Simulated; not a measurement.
# NaBa2AuO6, PBE: a self-consistent calculation at fixed positions

Program: an electronic-structure code (development build), plane waves with its own PAW datasets. The cell is a known structure type with other elements put in, then strained and with its atoms displaced. It was generated, and needn't be a real material.

## Input

Lengths are in Å, energies in eV and positions fractional. Keys for the starting density, mixing and convergence are left out.

```yaml
crystal:
  lattice:
    - [-0.003289, 4.27273, 4.173924]
    - [4.153497, 0.0164, 4.154235]
    - [4.144952, 4.244495, 0.024946]
  atoms:
    - { symbol: Na, position: [0.497871, 0.508657, 0.494058] }
    - { symbol: Ba, position: [0.250193, 0.248095, 0.242214] }
    - { symbol: Ba, position: [0.755936, 0.750026, 0.741179] }
    - { symbol: Au, position: [0.994719, 0.003853, 0.001569] }
    - { symbol: O, position: [0.785266, 0.211045, 0.230259] }
    - { symbol: O, position: [0.211612, 0.782504, 0.227358] }
    - { symbol: O, position: [0.227619, 0.775896, 0.772418] }
    - { symbol: O, position: [0.781781, 0.221136, 0.780221] }
    - { symbol: O, position: [0.229567, 0.216617, 0.778108] }
    - { symbol: O, position: [0.773118, 0.785399, 0.216408] }
kpoints:
  mp_grid: { grid: [4, 4, 4], shift: [0.5, 0.0, 0.0] }
magnetization:
  spin_polarized: false
scf:
  occupations: { method: fermi_dirac }
  lower_state_search: "off"
hamiltonian:
  pseudopotentials: { kind: paw }
  xc: pbe
basis:
  ecutwfc: 420
```

## Result

- Free energy: -29936.4408 eV per cell, -2993.6441 eV per atom (its zero depends on the PAW datasets)
- Energy extrapolated to zero smearing: -29936.2590 eV per cell
- Valence electrons: 84
- k-points at the start of the run: 32
- Spin: not polarised

Electrons near each atom are the smooth valence density's integral over a sphere (radii in Å: Na 1.40, Ba 1.40, Au 1.40, O 0.95). The spheres may overlap, only waves up to 11 Å⁻¹ are summed, and the values aren't ionic charges.

| Atom | Electrons |
|---|---|
| Na 1 | 8.49 |
| Ba 2 | 7.34 |
| Ba 3 | 7.34 |
| Au 4 | 19.76 |
| O 5 | 5.72 |
| O 6 | 5.67 |
| O 7 | 5.65 |
| O 8 | 5.69 |
| O 9 | 5.67 |
| O 10 | 5.71 |

Long-wave Fourier components of the smooth valence density, as its integral over the cell times exp(-iG·r), in electrons:

| h k l | d, Å | Re | Im |
|---|---|---|---|
| 1 0 0 | 4.850 | 13.4 | 0.32 |
| 1 1 1 | 4.845 | 12.6 | -0.03 |
| 0 1 0 | 4.820 | 14.0 | 0.13 |
| 0 0 1 | 4.807 | 12.6 | -0.45 |
| 1 0 1 | 4.250 | 21.9 | -0.05 |
| 1 1 0 | 4.151 | 21.8 | 0.21 |
| 0 1 1 | 4.151 | 21.7 | -1.82 |
| 2 1 1 | 2.986 | 16.8 | 0.13 |
| 1 -1 0 | 2.974 | 17.0 | 1.32 |
| 1 1 2 | 2.965 | 16.5 | 1.36 |
| 0 1 -1 | 2.954 | 16.7 | -0.55 |
| 1 2 1 | 2.937 | 16.5 | -0.84 |
| 1 0 -1 | 2.933 | 16.2 | 0.73 |
| 2 0 1 | 2.561 | 1.22 | -0.08 |

This state isn't known to be the ground state.
